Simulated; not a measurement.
# Cu3S3, PBE with spin-orbit coupling: a self-consistent calculation at fixed positions

Program: an electronic-structure code (development build), plane waves with its own PAW datasets. The cell is a known structure type with other elements put in, at an estimated volume. It was generated, and needn't be a real material.

## Input

Lengths are in Å, energies in eV and positions fractional. Keys for the starting density, mixing and convergence are left out.

```yaml
crystal:
  lattice:
    - [3.40595224, 0.0, 0.0]
    - [-1.70297561, 2.9496423, 0.0]
    - [-1.70297561, 0.98321106, 8.78981859]
  atoms:
    - { symbol: Cu, position: [0.5, 0.5, 0.5], spin: 1, spin_axis: [1.0, 0.0, 0.0] }
    - { symbol: Cu, position: [0.378, 0.622, 0.134], spin: 1, spin_axis: [1.0, 0.0, 0.0] }
    - { symbol: Cu, position: [0.622, 0.378, 0.866], spin: 1, spin_axis: [1.0, 0.0, 0.0] }
    - { symbol: S, position: [0.0, 0.0, 0.0] }
    - { symbol: S, position: [0.226, 0.774, 0.678] }
    - { symbol: S, position: [0.774, 0.226, 0.322] }
kpoints:
  mp_grid: { grid: [6, 6, 2], shift: [0.5, 0.5, 0.0] }
magnetization:
  noncollinear: true
  spin_orbit: true
scf:
  occupations: { method: cold, width: 0.1797 }
hamiltonian:
  pseudopotentials: { kind: paw_fr }
  xc: pbe
basis:
  ecutwfc: 420
```

## Result

The moments were held by a constraint that the input above leaves out: spin_locking {"lock_directions": true}.

- Free energy: -22582.3958 eV per cell, -3763.7326 eV per atom (its zero depends on the PAW datasets)
- Energy extrapolated to zero smearing: -22582.3923 eV per cell
- Valence electrons: 75
- k-points at the start of the run: 36
- Spin: spinor wavefunctions, with every site's spin moment under 0.01 μB

Electrons near each atom are the smooth valence density's integral over a sphere (radii in Å: Cu 1.40, S 1.32). The spheres may overlap, only waves up to 11 Å⁻¹ are summed, and the values aren't ionic charges.

| Atom | Electrons |
|---|---|
| Cu 1 | 18.34 |
| Cu 2 | 18.71 |
| Cu 3 | 18.71 |
| S 4 | 5.65 |
| S 5 | 5.29 |
| S 6 | 5.29 |

Long-wave Fourier components of the smooth valence density, as the integral over the cell of the density times exp(-iG·r), in electrons:

| h k l | d, Å | Re | Im |
|---|---|---|---|
| 0 0 1 | 8.790 | 6.74 | 0.00 |
| 0 0 2 | 4.395 | 11.8 | 0.00 |
| 0 1 0 | 2.931 | -31.8 | 0.00 |
| 1 0 0 | 2.931 | -31.8 | 0.00 |
| 1 -1 -1 | 2.931 | -31.8 | 0.00 |
| 0 0 3 | 2.930 | -30.4 | 0.00 |
| 0 1 1 | 2.878 | 13.1 | 0.00 |
| 1 0 -1 | 2.878 | 13.1 | 0.00 |
| 1 -1 0 | 2.878 | 13.1 | 0.00 |
| 0 1 -1 | 2.692 | -8.14 | 0.00 |
| 1 0 1 | 2.692 | -8.14 | 0.00 |
| 1 -1 -2 | 2.692 | -8.13 | 0.00 |
| 1 0 -2 | 2.574 | 11.7 | 0.00 |
| 1 -1 1 | 2.574 | 11.8 | 0.00 |
